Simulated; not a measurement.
# NiI2, PBE: a self-consistent calculation at fixed positions

Program: an electronic-structure code (development build), plane waves with its own PAW datasets. The cell matches entry 1010056 of the Crystallography Open Database, at 0.992 times its volume per atom.

## Input

Lengths are in Å, energies in eV and positions fractional. Keys for the starting density, mixing and convergence are left out.

```yaml
crystal:
  lattice:
    - [3.885065, 0.0, 0.0]
    - [-1.942533, 3.364566, 0.0]
    - [-1.942533, 1.121522, 6.526641]
  atoms:
    - { symbol: Ni, position: [0.0, 0.0, 0.0] }
    - { symbol: I, position: [0.25, 0.75, 0.75] }
    - { symbol: I, position: [0.75, 0.25, 0.25] }
kpoints:
  mp_grid: { grid: [5, 5, 3], shift: [0.5, 0.5, 0.0] }
magnetization:
  spin_polarized: false
scf:
  occupations: { method: fermi_dirac }
  lower_state_search: "off"
hamiltonian:
  pseudopotentials: { kind: paw }
  xc: pbe
basis:
  ecutwfc: 420
```

## Result

- Free energy: -20865.5469 eV per cell, -6955.1823 eV per atom (its zero depends on the PAW datasets)
- Energy extrapolated to zero smearing: -20865.4685 eV per cell
- Valence electrons: 52
- k-points at the start of the run: 24
- Spin: not polarised

Electrons near each atom are the smooth valence density's integral over a sphere (radii in Å: Ni 1.38, I 1.40). The spheres may overlap, only waves up to 11 Å⁻¹ are summed, and the values aren't ionic charges.

| Atom | Electrons |
|---|---|
| Ni 1 | 17.27 |
| I 2 | 15.04 |
| I 3 | 15.04 |

Long-wave Fourier components of the smooth valence density, as its integral over the cell times exp(-iG·r), in electrons:

| h k l | d, Å | Re | Im |
|---|---|---|---|
| 0 0 1 | 6.527 | 16.8 | 0.00 |
| 1 -1 -1 | 3.316 | 14.2 | 0.00 |
| 0 1 0 | 3.316 | 14.2 | 0.00 |
| 1 0 0 | 3.316 | 14.2 | 0.00 |
| 0 0 2 | 3.263 | -7.50 | 0.00 |
| 1 -1 0 | 3.182 | -7.24 | 0.00 |
| 1 0 -1 | 3.182 | -7.24 | 0.00 |
| 0 1 1 | 3.182 | -7.24 | 0.00 |
| 1 -1 -2 | 2.773 | 31.8 | 0.00 |
| 0 1 -1 | 2.773 | 31.8 | 0.00 |
| 1 0 1 | 2.773 | 31.8 | 0.00 |
| 1 -1 1 | 2.552 | 12.4 | 0.00 |
| 0 1 2 | 2.552 | 12.4 | 0.00 |
| 1 0 -2 | 2.552 | 12.4 | 0.00 |

This state isn't known to be the ground state.
